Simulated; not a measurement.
# GaV4Se8, PBE: a self-consistent calculation at fixed positions

Program: an electronic-structure code (development build), plane waves with its own PAW datasets. The cell is strained, with displaced atoms. It was generated, and needn't be a real material.

## Input

Lengths are in Å, energies in eV and positions fractional. Keys for the starting density, mixing and convergence are left out.

```yaml
crystal:
  lattice:
    - [0.044108, 5.191302, 5.139315]
    - [5.061268, -0.001978, 5.1854]
    - [5.1034, 5.279519, -0.04411]
  atoms:
    - { symbol: Ga, position: [0.003509, 0.993367, 0.980431] }
    - { symbol: V, position: [0.620468, 0.63009, 0.578581] }
    - { symbol: V, position: [0.169971, 0.574659, 0.638417] }
    - { symbol: V, position: [0.602098, 0.606231, 0.190682] }
    - { symbol: V, position: [0.578733, 0.18383, 0.593933] }
    - { symbol: Se, position: [0.342091, 0.332388, 0.42185] }
    - { symbol: Se, position: [0.88993, 0.359416, 0.404254] }
    - { symbol: Se, position: [0.39443, 0.395229, 0.860083] }
    - { symbol: Se, position: [0.412571, 0.896966, 0.331582] }
    - { symbol: Se, position: [0.868465, 0.821126, 0.853392] }
    - { symbol: Se, position: [0.383753, 0.865056, 0.865238] }
    - { symbol: Se, position: [0.843407, 0.840063, 0.440489] }
    - { symbol: Se, position: [0.87795, 0.413487, 0.862091] }
kpoints:
  mp_grid: { grid: [3, 3, 3], shift: [0.0, 0.0, 0.5] }
magnetization:
  spin_polarized: false
scf:
  occupations: { method: fermi_dirac }
  lower_state_search: "off"
hamiltonian:
  pseudopotentials: { kind: paw }
  xc: pbe
basis:
  ecutwfc: 420
```

## Result

- Free energy: -59191.6849 eV per cell, -4553.2065 eV per atom (its zero depends on the PAW datasets)
- Energy extrapolated to zero smearing: -59191.5004 eV per cell
- Valence electrons: 193
- k-points at the start of the run: 14
- Spin: not polarised

Electrons near each atom are the smooth valence density's integral over a sphere (radii in Å: Ga 1.40, V 1.40, Se 1.40). The spheres may overlap, only waves up to 11 Å⁻¹ are summed, and the values aren't ionic charges.

| Atom | Electrons |
|---|---|
| Ga 1 | 12.04 |
| V 2 | 12.52 |
| V 3 | 12.44 |
| V 4 | 12.14 |
| V 5 | 12.36 |
| Se 6 | 15.25 |
| Se 7 | 15.09 |
| Se 8 | 15.17 |
| Se 9 | 15.13 |
| Se 10 | 15.11 |
| Se 11 | 15.14 |
| Se 12 | 15.14 |
| Se 13 | 15.13 |

Long-wave Fourier components of the smooth valence density, as its integral over the cell times exp(-iG·r), in electrons:

| h k l | d, Å | Re | Im |
|---|---|---|---|
| 0 0 1 | 6.023 | -19.5 | 22.7 |
| 0 1 0 | 5.957 | -15.7 | 15.2 |
| 1 1 1 | 5.957 | -6.36 | -12.7 |
| 1 0 0 | 5.889 | -13.3 | 13.4 |
| 1 0 1 | 5.235 | 17.0 | 2.32 |
| 1 1 0 | 5.184 | -7.66 | -2.12 |
| 0 1 1 | 5.060 | 11.5 | 0.70 |
| 0 1 -1 | 3.716 | 13.2 | 16.9 |
| 1 1 2 | 3.669 | 14.5 | 1.82 |
| 2 1 1 | 3.652 | 11.4 | -10.2 |
| 1 2 1 | 3.622 | 15.7 | -2.67 |
| 1 0 -1 | 3.620 | 10.4 | -12.6 |
| 1 -1 0 | 3.608 | 13.5 | -2.53 |
| 1 0 2 | 3.174 | 18.7 | 20.6 |

This state isn't known to be the ground state.
